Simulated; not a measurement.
# Pt2Cu2Se10K2, a composed functional: a self-consistent calculation at fixed positions

Program: an electronic-structure code (development build), plane waves with its own PAW datasets. The cell is a known structure type with other elements put in, at an estimated volume. It was generated, and needn't be a real material.

## Input

Lengths are in Å, energies in eV and positions fractional. Keys for the starting density, mixing and convergence are left out.

```yaml
crystal:
  lattice:
    - [6.15606, 0.0, 0.0]
    - [0.0, 7.281081, 0.0]
    - [-1.908569, 0.0, 8.673453]
  atoms:
    - { symbol: Pt, position: [0.5, 0.0, 0.5] }
    - { symbol: Pt, position: [0.5, 0.5, 0.5] }
    - { symbol: Cu, position: [0.1188, 0.25, 0.6075] }
    - { symbol: Cu, position: [0.8812, 0.75, 0.3925] }
    - { symbol: Se, position: [0.72847, 0.25, 0.63669] }
    - { symbol: Se, position: [0.27153, 0.75, 0.36331] }
    - { symbol: Se, position: [0.7201, 0.25, 0.89906] }
    - { symbol: Se, position: [0.2799, 0.75, 0.10094] }
    - { symbol: Se, position: [0.0389, 0.75, 0.66621] }
    - { symbol: Se, position: [0.9611, 0.25, 0.33379] }
    - { symbol: Se, position: [0.31551, 0.98614, 0.71983] }
    - { symbol: Se, position: [0.68449, 0.48614, 0.28017] }
    - { symbol: Se, position: [0.68449, 0.01386, 0.28017] }
    - { symbol: Se, position: [0.31551, 0.51386, 0.71983] }
    - { symbol: K, position: [0.2612, 0.25, 0.0455] }
    - { symbol: K, position: [0.7388, 0.75, 0.9545] }
kpoints:
  mp_grid: { grid: [3, 3, 2], shift: [0.0, 0.5, 0.5] }
magnetization:
  spin_polarized: false
scf:
  occupations: { method: cold, width: 0.2786 }
  lower_state_search: "off"
hamiltonian:
  pseudopotentials: { kind: paw }
  xc: { exchange: r2scan, correlation: pbesol }
basis:
  ecutwfc: 500
```

## Result

- Free energy: -96312.4494 eV per cell, -6019.5281 eV per atom (its zero depends on the PAW datasets)
- Energy extrapolated to zero smearing: -96312.4494 eV per cell
- Valence electrons: 252
- k-points at the start of the run: 6
- Spin: not polarised

Electrons near each atom are the smooth valence density's integral over a sphere (radii in Å: Pt 1.40, Cu 1.40, Se 1.40, K 1.40). The spheres may overlap, only waves up to 11 Å⁻¹ are summed, and the values aren't ionic charges.

| Atom | Electrons |
|---|---|
| Pt 1 | 17.10 |
| Pt 2 | 17.10 |
| Cu 3 | 18.69 |
| Cu 4 | 18.69 |
| Se 5 | 15.26 |
| Se 6 | 15.26 |
| Se 7 | 15.04 |
| Se 8 | 15.04 |
| Se 9 | 15.10 |
| Se 10 | 15.10 |
| Se 11 | 15.14 |
| Se 12 | 15.14 |
| Se 13 | 15.14 |
| Se 14 | 15.14 |
| K 15 | 7.81 |
| K 16 | 7.81 |

Long-wave Fourier components of the smooth valence density, as its integral over the cell times exp(-iG·r), in electrons:

| h k l | d, Å | Re | Im |
|---|---|---|---|
| 0 0 1 | 8.674 | -68.4 | 0.00 |
| 1 0 0 | 6.012 | -11.1 | 0.00 |
| 0 1 1 | 5.577 | 26.6 | 0.00 |
| 0 1 -1 | 5.577 | -26.6 | 0.00 |
| 1 0 -1 | 5.529 | -31.0 | 0.00 |
| 1 1 0 | 4.636 | 27.1 | 0.00 |
| 1 -1 0 | 4.636 | -27.1 | 0.00 |
| 1 0 1 | 4.508 | 26.1 | 0.00 |
| 1 1 -1 | 4.403 | 15.3 | 0.00 |
| 1 -1 -1 | 4.403 | -15.3 | 0.00 |
| 0 0 2 | 4.337 | -10.9 | 0.00 |
| 1 0 -2 | 3.942 | 33.0 | 0.00 |
| 1 1 1 | 3.833 | -3.71 | 0.00 |
| 1 -1 1 | 3.833 | 3.71 | 0.00 |

This state isn't known to be the ground state.
